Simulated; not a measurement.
# O2H2Br6, a composed functional: a self-consistent calculation at fixed positions

Program: an electronic-structure code (development build), plane waves with its own PAW datasets. The cell is a known structure type with other elements put in, at an estimated volume, with no exact symmetry. It was generated, and needn't be a real material.

## Input

Lengths are in Å, energies in eV and positions fractional. Keys for the starting density, mixing and convergence are left out.

```yaml
crystal:
  lattice:
    - [0.01015683, 3.71131595, -0.05948956]
    - [7.70438179, -1.83347147, 0.3467363]
    - [3.0961841, 0.14121089, -8.29698616]
  atoms:
    - { symbol: O, position: [0.71192, 0.463359, 0.577533] }
    - { symbol: O, position: [0.306258, 0.54559, 0.419774] }
    - { symbol: H, position: [0.196555, 0.398407, 0.678906] }
    - { symbol: H, position: [0.789447, 0.602256, 0.310195] }
    - { symbol: Br, position: [0.331884, 0.66224, 0.74294] }
    - { symbol: Br, position: [0.654579, 0.343878, 0.248934] }
    - { symbol: Br, position: [0.589771, 0.235652, 0.931124] }
    - { symbol: Br, position: [0.358495, 0.771912, 0.06181] }
    - { symbol: Br, position: [0.072342, 0.100607, 0.653755] }
    - { symbol: Br, position: [0.961813, 0.907345, 0.353908] }
kpoints:
  mp_grid: { grid: [5, 3, 2], shift: [0.5, 0.5, 0.5] }
magnetization:
  spin_polarized: false
scf:
  occupations: { method: fermi_dirac, width: 0.0671 }
  lower_state_search: "off"
hamiltonian:
  pseudopotentials: { kind: paw }
  xc: { exchange: { rpbe: 0.2, rpw86: 0.8 }, correlation: pbe }
basis:
  ecutwfc: 420
```

## Result

- Free energy: -18034.4732 eV per cell, -1803.4473 eV per atom (its zero depends on the PAW datasets)
- Energy extrapolated to zero smearing: -18034.3362 eV per cell
- Valence electrons: 56
- k-points at the start of the run: 15
- Spin: not polarised

Electrons near each atom are the smooth valence density's integral over a sphere (radii in Å: O 0.95, H 0.66, Br 1.40). The spheres may overlap, only waves up to 11 Å⁻¹ are summed, and the values aren't ionic charges.

| Atom | Electrons |
|---|---|
| O 1 | 5.14 |
| O 2 | 5.14 |
| H 3 | 0.36 |
| H 4 | 0.37 |
| Br 5 | 5.70 |
| Br 6 | 5.71 |
| Br 7 | 5.71 |
| Br 8 | 5.71 |
| Br 9 | 5.72 |
| Br 10 | 5.72 |

Long-wave Fourier components of the smooth valence density, as its integral over the cell times exp(-iG·r), in electrons:

| h k l | d, Å | Re | Im |
|---|---|---|---|
| 0 0 1 | 8.414 | -7.03 | 0.31 |
| 0 1 0 | 7.334 | -7.63 | 0.16 |
| 0 1 1 | 6.646 | 8.31 | -0.22 |
| 0 1 -1 | 4.834 | 3.59 | -0.49 |
| 0 1 2 | 4.266 | -2.27 | 0.92 |
| 0 0 2 | 4.207 | -0.71 | -0.01 |
| 0 2 1 | 3.825 | -5.57 | 0.16 |
| 0 2 0 | 3.667 | 0.86 | -0.13 |
| 1 -1 0 | 3.601 | -0.56 | -1.76 |
| 1 0 0 | 3.592 | -4.75 | -1.60 |
| 1 0 1 | 3.439 | -3.45 | -0.38 |
| 1 -1 -1 | 3.366 | -6.48 | -0.46 |
| 0 2 2 | 3.323 | 1.18 | 0.42 |
| 1 -1 1 | 3.258 | -10.0 | -0.68 |

This state isn't known to be the ground state.
